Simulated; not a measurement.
# YRh3B2, PBE: a self-consistent calculation at fixed positions

Program: an electronic-structure code (development build), plane waves with its own PAW datasets. The cell is a known structure type with other elements put in, then strained and with its atoms displaced. It was generated, and needn't be a real material.

## Input

Lengths are in Å, energies in eV and positions fractional. Keys for the starting density, mixing and convergence are left out.

```yaml
crystal:
  lattice:
    - [5.56233, 0.021677, 0.016432]
    - [-2.762392, 4.753367, -0.04911]
    - [0.009374, -0.026938, 3.123813]
  atoms:
    - { symbol: "Y", position: [0.004773, 0.017979, 0.995676] }
    - { symbol: Rh, position: [0.501036, 0.031609, 0.461861] }
    - { symbol: Rh, position: [0.477559, 0.492978, 0.52098] }
    - { symbol: Rh, position: [0.006979, 0.494349, 0.498521] }
    - { symbol: B, position: [0.3316, 0.650168, 0.992509] }
    - { symbol: B, position: [0.673076, 0.304183, 0.974033] }
kpoints:
  mp_grid: { grid: [4, 4, 6], shift: [0.5, 0.5, 0.0] }
magnetization:
  spin_polarized: false
scf:
  occupations: { method: fermi_dirac }
  lower_state_search: "off"
hamiltonian:
  pseudopotentials: { kind: paw }
  xc: pbe
basis:
  ecutwfc: 420
```

## Result

- Free energy: -23372.8917 eV per cell, -3895.4819 eV per atom (its zero depends on the PAW datasets)
- Energy extrapolated to zero smearing: -23372.8505 eV per cell
- Valence electrons: 68
- k-points at the start of the run: 48
- Spin: not polarised

Electrons near each atom are the smooth valence density's integral over a sphere (radii in Å: Y 1.40, Rh 1.40, B 1.15). The spheres may overlap, only waves up to 11 Å⁻¹ are summed, and the values aren't ionic charges.

| Atom | Electrons |
|---|---|
| Y 1 | 8.89 |
| Rh 2 | 16.65 |
| Rh 3 | 16.55 |
| Rh 4 | 16.55 |
| B 5 | 2.95 |
| B 6 | 3.05 |

Long-wave Fourier components of the smooth valence density, as its integral over the cell times exp(-iG·r), in electrons:

| h k l | d, Å | Re | Im |
|---|---|---|---|
| 1 0 0 | 4.820 | -8.15 | -2.72 |
| 1 -1 0 | 4.787 | -8.36 | 0.85 |
| 0 1 0 | 4.764 | -8.49 | -5.10 |
| 0 0 1 | 3.123 | -24.4 | -0.80 |
| 2 -1 0 | 2.781 | -2.90 | 0.50 |
| 1 1 0 | 2.767 | -3.08 | 3.61 |
| 1 -2 0 | 2.748 | -2.57 | -5.29 |
| 0 1 -1 | 2.633 | 13.5 | 5.33 |
| 1 -1 1 | 2.633 | 11.9 | 4.18 |
| 1 0 -1 | 2.625 | 12.3 | 0.62 |
| 1 0 1 | 2.617 | 12.4 | 2.48 |
| 1 -1 -1 | 2.599 | 12.7 | -2.86 |
| 0 1 1 | 2.592 | 12.8 | -1.39 |
| 2 0 0 | 2.410 | 28.2 | 1.26 |

This state isn't known to be the ground state.
